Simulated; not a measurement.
# Ag6Se4Cs2, a composed functional: a self-consistent calculation at fixed positions

Program: an electronic-structure code (development build), plane waves with its own PAW datasets. The cell is a known structure type with other elements put in, then strained and with its atoms displaced. It was generated, and needn't be a real material.

## Input

Lengths are in Å, energies in eV and positions fractional. Keys for the starting density, mixing and convergence are left out.

```yaml
crystal:
  lattice:
    - [0.00026, 4.404488, 0.002659]
    - [8.322993, -2.201753, -0.003436]
    - [3.590326, -0.004672, -8.092533]
  atoms:
    - { symbol: Ag, position: [0.099101, 0.121213, 0.607477] }
    - { symbol: Ag, position: [0.977589, 0.864985, 0.416908] }
    - { symbol: Se, position: [0.566267, 0.013061, 0.760306] }
    - { symbol: Se, position: [0.469039, 0.957668, 0.21596] }
    - { symbol: Ag, position: [0.603426, 0.160171, 0.37792] }
    - { symbol: Ag, position: [0.414292, 0.834825, 0.616519] }
    - { symbol: Ag, position: [0.652546, 0.394769, 0.541502] }
    - { symbol: Ag, position: [0.294013, 0.632961, 0.45676] }
    - { symbol: Se, position: [0.151143, 0.39443, 0.311717] }
    - { symbol: Se, position: [0.787512, 0.57353, 0.718324] }
    - { symbol: Cs, position: [0.187792, 0.270525, 0.957046] }
    - { symbol: Cs, position: [0.829605, 0.732682, 0.04378] }
kpoints:
  mp_grid: { grid: [4, 3, 3], shift: [0.0, 0.0, 0.0] }
magnetization:
  spin_polarized: false
scf:
  occupations: { method: fermi_dirac }
  lower_state_search: "off"
hamiltonian:
  pseudopotentials: { kind: paw }
  xc:
    exchange: { pbe: { weight: 1.0, kappa: 1.013, mu: 0.1127 } }
    correlation: lda
basis:
  ecutwfc: 420
```

## Result

- Free energy: -78414.1448 eV per cell, -6534.5121 eV per atom (its zero depends on the PAW datasets)
- Energy extrapolated to zero smearing: -78414.1406 eV per cell
- Valence electrons: 196
- k-points at the start of the run: 19
- Spin: not polarised

Electrons near each atom are the smooth valence density's integral over a sphere (radii in Å: Ag 1.40, Se 1.40, Cs 1.40). The spheres may overlap, only waves up to 11 Å⁻¹ are summed, and the values aren't ionic charges.

| Atom | Electrons |
|---|---|
| Ag 1 | 18.19 |
| Ag 2 | 18.15 |
| Se 3 | 15.26 |
| Se 4 | 15.08 |
| Ag 5 | 18.13 |
| Ag 6 | 18.30 |
| Ag 7 | 18.08 |
| Ag 8 | 18.14 |
| Se 9 | 15.02 |
| Se 10 | 15.01 |
| Cs 11 | 6.73 |
| Cs 12 | 6.74 |

Long-wave Fourier components of the smooth valence density, as the integral over the cell of the density times exp(-iG·r), in electrons:

| h k l | d, Å | Re | Im |
|---|---|---|---|
| 0 0 1 | 8.092 | -79.9 | 2.70 |
| 0 1 0 | 7.607 | 19.5 | 3.79 |
| 0 1 1 | 7.185 | -5.26 | -2.02 |
| 0 1 -1 | 4.676 | 7.14 | -1.26 |
| 0 1 2 | 4.385 | -8.00 | -2.94 |
| 1 0 0 | 4.231 | -20.5 | -2.99 |
| 1 -1 0 | 4.230 | -23.3 | -3.00 |
| 0 2 1 | 4.151 | 20.7 | 6.86 |
| 0 0 2 | 4.046 | 1.41 | -1.03 |
| 1 -1 -1 | 3.938 | -2.02 | -3.96 |
| 1 0 1 | 3.934 | -11.1 | 2.51 |
| 0 2 0 | 3.804 | 12.8 | 5.72 |
| 0 2 2 | 3.593 | -33.7 | -5.72 |
| 1 0 -1 | 3.589 | 20.1 | 11.4 |

This state isn't known to be the ground state.
